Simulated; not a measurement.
# In2LuTe4, LDA: a self-consistent calculation at fixed positions

Program: an electronic-structure code (development build), plane waves with its own PAW datasets. The cell is a known structure type with other elements put in, then strained and with its atoms displaced. It was generated, and needn't be a real material.

## Input

Lengths are in Å, energies in eV and positions fractional. Keys for the starting density, mixing and convergence are left out.

```yaml
crystal:
  lattice:
    - [0.077927, 6.440087, -0.189419]
    - [6.021687, 0.077927, 0.010424]
    - [3.039385, 3.448395, -6.559282]
  atoms:
    - { symbol: In, position: [0.749291, 0.28555, 0.463164] }
    - { symbol: Lu, position: [0.960636, 0.988661, 0.026782] }
    - { symbol: Te, position: [0.377023, 0.430906, 0.704679] }
    - { symbol: Te, position: [0.582117, 0.097305, 0.291738] }
    - { symbol: Te, position: [0.904011, 0.901915, 0.698568] }
    - { symbol: Te, position: [0.110015, 0.660657, 0.292569] }
    - { symbol: In, position: [0.515268, 0.503142, 0.007875] }
kpoints:
  mp_grid: { grid: [3, 4, 3], shift: [0.0, 0.0, 0.0] }
magnetization:
  spin_polarized: false
scf:
  occupations: { method: fermi_dirac, width: 0.1014 }
  lower_state_search: "off"
hamiltonian:
  pseudopotentials: { kind: paw }
  xc: lda
basis:
  ecutwfc: 420
```

## Result

- Free energy: -52718.1526 eV per cell, -7531.1647 eV per atom (its zero depends on the PAW datasets)
- Energy extrapolated to zero smearing: -52718.0897 eV per cell
- Valence electrons: 115
- k-points at the start of the run: 19
- Spin: not polarised

Electrons near each atom are the smooth valence density's integral over a sphere (radii in Å: In 1.40, Lu 1.40, Te 1.40). The spheres may overlap, only waves up to 11 Å⁻¹ are summed, and the values aren't ionic charges.

| Atom | Electrons |
|---|---|
| In 1 | 11.60 |
| Lu 2 | 22.91 |
| Te 3 | 14.13 |
| Te 4 | 14.29 |
| Te 5 | 14.13 |
| Te 6 | 14.18 |
| In 7 | 11.42 |

Long-wave Fourier components of the smooth valence density, as its integral over the cell times exp(-iG·r), in electrons:

| h k l | d, Å | Re | Im |
|---|---|---|---|
| 0 0 1 | 6.461 | 6.70 | -7.11 |
| 1 0 1 | 5.897 | 13.1 | -3.96 |
| 1 0 0 | 5.627 | 10.5 | 13.4 |
| 0 1 0 | 5.466 | 11.2 | -2.89 |
| 0 1 1 | 5.448 | 11.4 | 2.38 |
| 1 1 1 | 4.451 | 19.0 | 0.10 |
| 1 -1 0 | 4.340 | 20.2 | -0.41 |
| 1 1 2 | 3.731 | 34.1 | -41.6 |
| 1 0 2 | 3.680 | 7.11 | 8.84 |
| 1 -1 1 | 3.677 | 27.1 | 44.3 |
| 1 1 0 | 3.603 | 39.3 | 44.1 |
| 1 -1 -1 | 3.534 | 41.3 | -33.8 |
| 0 1 -1 | 3.511 | 11.3 | 14.2 |
| 0 1 2 | 3.496 | 9.73 | -14.2 |

This state isn't known to be the ground state.
